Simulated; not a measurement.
# InLi2Au, PBE: a self-consistent calculation at fixed positions

Program: an electronic-structure code (development build), plane waves with its own PAW datasets. The cell is strained, with displaced atoms. It was generated, and needn't be a real material.

## Input

Lengths are in Å, energies in eV and positions fractional. Keys for the starting density, mixing and convergence are left out.

```yaml
crystal:
  lattice:
    - [0.000572, 3.22026, 3.231962]
    - [3.221836, -0.001752, 3.234285]
    - [3.226526, 3.227272, -0.006441]
  atoms:
    - { symbol: In, position: [0.00257, 0.99185, 0.979246] }
    - { symbol: Li, position: [0.236754, 0.24507, 0.257241] }
    - { symbol: Au, position: [0.729142, 0.755489, 0.752641] }
    - { symbol: Li, position: [0.48654, 0.514106, 0.507916] }
kpoints:
  mp_grid: { grid: [5, 5, 5], shift: [0.0, 0.0, 0.0] }
magnetization:
  spin_polarized: false
scf:
  occupations: { method: fermi_dirac }
  lower_state_search: "off"
hamiltonian:
  pseudopotentials: { kind: paw }
  xc: pbe
basis:
  ecutwfc: 420
```

## Result

- Free energy: -19158.3995 eV per cell, -4789.5999 eV per atom (its zero depends on the PAW datasets)
- Energy extrapolated to zero smearing: -19158.3748 eV per cell
- Valence electrons: 38
- k-points at the start of the run: 63
- Spin: not polarised

Electrons near each atom are the smooth valence density's integral over a sphere (radii in Å: In 1.40, Li 1.40, Au 1.40). The spheres may overlap, only waves up to 11 Å⁻¹ are summed, and the values aren't ionic charges.

| Atom | Electrons |
|---|---|
| In 1 | 11.58 |
| Li 2 | 2.74 |
| Au 3 | 17.90 |
| Li 4 | 2.77 |

Long-wave Fourier components of the smooth valence density, as its integral over the cell times exp(-iG·r), in electrons:

| h k l | d, Å | Re | Im |
|---|---|---|---|
| 0 0 1 | 3.735 | 6.88 | 13.0 |
| 0 1 0 | 3.727 | 7.35 | 12.3 |
| 1 1 1 | 3.725 | 7.65 | -10.1 |
| 1 0 0 | 3.724 | 5.18 | 11.2 |
| 1 1 0 | 3.236 | -4.33 | -1.15 |
| 1 0 1 | 3.225 | -4.36 | -0.51 |
| 0 1 1 | 3.224 | -4.53 | 1.85 |
| 0 1 -1 | 2.287 | 17.4 | -0.54 |
| 1 0 -1 | 2.285 | 17.2 | 0.85 |
| 1 2 1 | 2.283 | 17.2 | 1.54 |
| 1 1 2 | 2.282 | 17.1 | 2.06 |
| 2 1 1 | 2.281 | 17.1 | 2.92 |
| 1 -1 0 | 2.278 | 17.2 | 1.39 |
| 1 1 -1 | 1.953 | 2.55 | 4.71 |

This state isn't known to be the ground state.
